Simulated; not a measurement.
# Sr2O2, HSE06: a self-consistent calculation at fixed positions

Program: an electronic-structure code (development build), plane waves with its own PAW datasets. The cell is strained, with displaced atoms. It was generated, and needn't be a real material.

## Input

Lengths are in Å, energies in eV and positions fractional. Keys for the starting density, mixing and convergence are left out.

```yaml
crystal:
  lattice:
    - [-2.601689, 5.198233, 2.602435]
    - [2.601996, 0.001157, 2.600429]
    - [2.601629, 2.598324, 0.001524]
  atoms:
    - { symbol: Sr, position: [0.250368, 0.756221, 0.486954] }
    - { symbol: Sr, position: [0.742192, 0.247448, 0.508804] }
    - { symbol: O, position: [0.998035, 0.986722, 0.002578] }
    - { symbol: O, position: [0.497265, 0.49475, 0.992911] }
kpoints:
  mp_grid: { grid: [2, 4, 4], shift: [0, 0, 0] }
magnetization:
  spin_polarized: false
scf:
  occupations: { method: fermi_dirac }
hamiltonian:
  pseudopotentials: { kind: paw }
  xc: hse06
basis:
  ecutwfc: 420
```

## Result

The hybrid ran on the mesh above. Its free energy and density were then corrected to a 3×6×6 mesh, by adding the change that a PBE run showed between the two meshes.

- Free energy: -8233.9223 eV per cell, -2058.4806 eV per atom (its zero depends on the PAW datasets)
- Valence electrons: 32
- k-points at the start of the run: 20
- Spin: not polarised

Electrons near each atom are the smooth valence density's integral over a sphere (radii in Å: Sr 1.40, O 0.95). The spheres may overlap, only waves up to 11 Å⁻¹ are summed, and the values aren't ionic charges.

| Atom | Electrons |
|---|---|
| Sr 1 | 8.10 |
| Sr 2 | 8.10 |
| O 3 | 5.64 |
| O 4 | 5.66 |

Long-wave Fourier components of the smooth valence density, as its integral over the cell times exp(-iG·r), in electrons:

| h k l | d, Å | Re | Im |
|---|---|---|---|
| 1 0 0 | 6.006 | -0.39 | -0.04 |
| 0 1 1 | 3.138 | 0.40 | -0.05 |
| 0 1 0 | 3.135 | 0.25 | 0.24 |
| 1 0 1 | 3.133 | -0.41 | -0.33 |
| 1 1 1 | 3.003 | -0.11 | 0.57 |
| 2 0 0 | 3.003 | -0.06 | -0.16 |
| 1 -1 0 | 3.002 | -0.08 | -0.73 |
| 0 0 1 | 3.001 | -0.06 | 0.01 |
| 1 -1 -1 | 2.602 | 16.1 | -0.32 |
| 1 1 0 | 2.600 | 16.1 | 0.70 |
| 2 0 1 | 2.598 | 16.1 | 0.83 |
| 2 1 1 | 2.386 | 0.08 | -0.07 |
| 1 0 -1 | 2.386 | 0.63 | 0.22 |
| 2 -1 0 | 2.386 | 0.15 | -0.21 |

This state isn't known to be the ground state.
